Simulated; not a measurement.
# Sn2Lu2Zn2, PBE with spin-orbit coupling: a self-consistent calculation at fixed positions

Program: an electronic-structure code (development build), plane waves with its own PAW datasets. The cell is a known structure type with other elements put in, at an estimated volume. It was generated, and needn't be a real material.

## Input

Lengths are in Å, energies in eV and positions fractional. Keys for the starting density, mixing and convergence are left out.

```yaml
crystal:
  lattice:
    - [4.512096, 0.0, 0.0]
    - [-2.256048, 3.907592, 0.0]
    - [0.0, 0.0, 7.040232]
  atoms:
    - { symbol: Sn, position: [0.3333, 0.6667, 0.279] }
    - { symbol: Sn, position: [0.6666, 0.3333, 0.779] }
    - { symbol: Lu, position: [0.0, 0.0, 0.0] }
    - { symbol: Lu, position: [0.0, 0.0, 0.5] }
    - { symbol: Zn, position: [0.3333, 0.6667, 0.685] }
    - { symbol: Zn, position: [0.6666, 0.3333, 0.185] }
kpoints:
  mp_grid: { grid: [5, 5, 3], shift: [0.0, 0.0, 0.5] }
magnetization:
  noncollinear: true
  spin_orbit: true
scf:
  occupations: { method: fermi_dirac }
hamiltonian:
  pseudopotentials: { kind: paw_fr }
  xc: pbe
basis:
  ecutwfc: 420
```

## Result

- Free energy: -48192.2499 eV per cell, -8032.0416 eV per atom (its zero depends on the PAW datasets)
- Energy extrapolated to zero smearing: -48192.1970 eV per cell
- Valence electrons: 102
- k-points at the start of the run: 24
- Spin: spinor wavefunctions, with every site's spin moment under 0.01 μB

Electrons near each atom are the smooth valence density's integral over a sphere (radii in Å: Sn 1.40, Lu 1.40, Zn 1.40). The spheres may overlap, only waves up to 11 Å⁻¹ are summed, and the values aren't ionic charges.

| Atom | Electrons |
|---|---|
| Sn 1 | 12.50 |
| Sn 2 | 12.50 |
| Lu 3 | 22.90 |
| Lu 4 | 22.90 |
| Zn 5 | 11.44 |
| Zn 6 | 11.44 |

Long-wave Fourier components of the smooth valence density, as its integral over the cell times exp(-iG·r), in electrons:

| h k l | d, Å | Re | Im |
|---|---|---|---|
| 0 1 0 | 3.908 | 19.7 | 0.00 |
| 1 0 0 | 3.908 | 19.7 | -0.01 |
| 1 -1 0 | 3.908 | 19.7 | -0.01 |
| 0 0 2 | 3.520 | 7.42 | -6.76 |
| 0 1 1 | 3.417 | 1.12 | -9.04 |
| 0 1 -1 | 3.417 | -1.12 | -9.04 |
| 1 0 1 | 3.417 | -1.12 | 9.04 |
| 1 0 -1 | 3.417 | 1.12 | 9.04 |
| 1 -1 1 | 3.417 | 1.12 | -9.04 |
| 1 -1 -1 | 3.417 | -1.12 | -9.04 |
| 0 1 2 | 2.615 | 43.3 | 3.10 |
| 0 1 -2 | 2.615 | 43.3 | -3.10 |
| 1 0 2 | 2.615 | 43.3 | 3.10 |
| 1 0 -2 | 2.615 | 43.3 | -3.10 |

This state isn't known to be the ground state.
